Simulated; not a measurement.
# Ta2O5Ag2, PBE: a self-consistent calculation at fixed positions

Program: an electronic-structure code (development build), plane waves with its own PAW datasets. The cell is a crystal's, with a point defect. It was generated, and needn't be a real material.

## Input

Lengths are in Å, energies in eV and positions fractional. Keys for the starting density, mixing and convergence are left out.

```yaml
crystal:
  lattice:
    - [5.625441, 0.037892, 0.036591]
    - [-2.779905, 4.737282, -0.049115]
    - [0.008385, -3.200248, 4.661739]
  atoms:
    - { symbol: Ta, position: [0.999169, 0.015317, 0.981668] }
    - { symbol: Ta, position: [0.493314, 0.026406, 0.524066] }
    - { symbol: O, position: [0.812091, 0.509257, 0.76179] }
    - { symbol: O, position: [0.67505, 0.912071, 0.725601] }
    - { symbol: O, position: [0.720584, 0.941366, 0.210309] }
    - { symbol: O, position: [0.213247, 0.500889, 0.241599] }
    - { symbol: O, position: [0.306076, 0.087348, 0.226407] }
    - { symbol: Ag, position: [0.273266, 0.520149, 0.741617] }
    - { symbol: Ag, position: [0.762858, 0.518728, 0.270815] }
kpoints:
  mp_grid: { grid: [4, 5, 4], shift: [0.0, 0.0, 0.5] }
magnetization:
  spin_polarized: false
scf:
  occupations: { method: fermi_dirac }
hamiltonian:
  pseudopotentials: { kind: paw }
  xc: pbe
total_charge: 1
basis:
  ecutwfc: 420
```

## Result

- Free energy: -37896.1096 eV per cell, -4210.6788 eV per atom (its zero depends on the PAW datasets)
- Energy extrapolated to zero smearing: -37896.0790 eV per cell
- Valence electrons: 93
- k-points at the start of the run: 40
- Spin: not polarised

Electrons near each atom are the smooth valence density's integral over a sphere (radii in Å: Ta 1.40, O 0.95, Ag 1.40). The spheres may overlap, only waves up to 11 Å⁻¹ are summed, and the values aren't ionic charges.

| Atom | Electrons |
|---|---|
| Ta 1 | 11.61 |
| Ta 2 | 11.09 |
| O 3 | 5.72 |
| O 4 | 5.72 |
| O 5 | 5.59 |
| O 6 | 5.71 |
| O 7 | 5.64 |
| Ag 8 | 17.78 |
| Ag 9 | 17.75 |

Long-wave Fourier components of the smooth valence density, as its integral over the cell times exp(-iG·r), in electrons:

| h k l | d, Å | Re | Im |
|---|---|---|---|
| 0 0 1 | 4.641 | -0.84 | -2.77 |
| 1 0 0 | 4.604 | -2.95 | 4.55 |
| 1 -1 0 | 4.524 | 0.56 | 4.57 |
| 0 1 -1 | 4.518 | 7.25 | 2.54 |
| 1 -1 1 | 3.992 | -8.54 | 0.83 |
| 1 0 -1 | 3.982 | 1.07 | 1.66 |
| 0 1 0 | 3.903 | -9.87 | 3.59 |
| 1 0 1 | 2.838 | 23.9 | -2.80 |
| 0 1 -2 | 2.826 | 32.6 | 0.57 |
| 2 -1 0 | 2.812 | 30.1 | -2.37 |
| 1 -1 -1 | 2.797 | 31.3 | 4.43 |
| 1 1 -1 | 2.778 | 27.4 | -6.56 |
| 1 -2 1 | 2.746 | 24.2 | 2.81 |
| 1 -1 2 | 2.429 | 6.21 | -2.34 |

This state isn't known to be the ground state.
